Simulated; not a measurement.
# Ge4Ba4Pt4, PBEsol with spin-orbit coupling: a self-consistent calculation at fixed positions

Program: an electronic-structure code (development build), plane waves with its own PAW datasets. The cell matches entry 1527354 of the Crystallography Open Database, at 1.022 times its volume per atom.

## Input

Lengths are in Å, energies in eV and positions fractional. Keys for the starting density, mixing and convergence are left out.

```yaml
crystal:
  lattice:
    - [6.796511, 0.0, 0.0]
    - [0.0, 6.796511, 0.0]
    - [0.0, 0.0, 6.796511]
  atoms:
    - { symbol: Ge, position: [0.844, 0.844, 0.844] }
    - { symbol: Ge, position: [0.656, 0.156, 0.344] }
    - { symbol: Ge, position: [0.344, 0.656, 0.156] }
    - { symbol: Ge, position: [0.156, 0.344, 0.656] }
    - { symbol: Ba, position: [0.138, 0.138, 0.138] }
    - { symbol: Ba, position: [0.362, 0.862, 0.638] }
    - { symbol: Ba, position: [0.638, 0.362, 0.862] }
    - { symbol: Ba, position: [0.862, 0.638, 0.362] }
    - { symbol: Pt, position: [0.41, 0.41, 0.41] }
    - { symbol: Pt, position: [0.09, 0.59, 0.91] }
    - { symbol: Pt, position: [0.91, 0.09, 0.59] }
    - { symbol: Pt, position: [0.59, 0.91, 0.09] }
kpoints:
  mp_grid: { grid: [3, 3, 3], shift: [0.5, 0.5, 0.5] }
magnetization:
  noncollinear: true
  spin_orbit: true
scf:
  occupations: { method: fermi_dirac, width: 0.0224 }
hamiltonian:
  pseudopotentials: { kind: paw_fr }
  xc: pbesol
basis:
  ecutwfc: 420
```

## Result

- Free energy: -90165.3263 eV per cell, -7513.7772 eV per atom (its zero depends on the PAW datasets)
- Energy extrapolated to zero smearing: -90165.3245 eV per cell
- Valence electrons: 168
- k-points at the start of the run: 4
- Spin: spinor wavefunctions, with every site's spin moment under 0.01 μB

Electrons near each atom are the smooth valence density's integral over a sphere (radii in Å: Ge 1.40, Ba 1.40, Pt 1.40). The spheres may overlap, only waves up to 11 Å⁻¹ are summed, and the values aren't ionic charges.

| Atom | Electrons |
|---|---|
| Ge 1 | 13.18 |
| Ge 2 | 13.18 |
| Ge 3 | 13.18 |
| Ge 4 | 13.18 |
| Ba 5 | 7.38 |
| Ba 6 | 7.38 |
| Ba 7 | 7.38 |
| Ba 8 | 7.38 |
| Pt 9 | 17.09 |
| Pt 10 | 17.09 |
| Pt 11 | 17.09 |
| Pt 12 | 17.09 |

Long-wave Fourier components of the smooth valence density, as its integral over the cell times exp(-iG·r), in electrons:

| h k l | d, Å | Re | Im |
|---|---|---|---|
| 0 1 1 | 4.806 | 0.00 | 36.3 |
| 0 1 -1 | 4.806 | 0.00 | 36.3 |
| 1 0 1 | 4.806 | 0.00 | 36.3 |
| 1 0 -1 | 4.806 | 0.00 | -36.3 |
| 1 1 0 | 4.806 | 0.00 | 36.3 |
| 1 -1 0 | 4.806 | 0.00 | 36.3 |
| 1 1 1 | 3.924 | -18.9 | -8.08 |
| 1 1 -1 | 3.924 | -18.9 | 8.08 |
| 1 -1 1 | 3.924 | -18.9 | 8.08 |
| 1 -1 -1 | 3.924 | -18.9 | -8.08 |
| 0 0 2 | 3.398 | 2.13 | 0.00 |
| 0 2 0 | 3.398 | 2.13 | 0.00 |
| 2 0 0 | 3.398 | 2.13 | 0.00 |
| 0 1 2 | 3.039 | 0.00 | -22.5 |

This state isn't known to be the ground state.
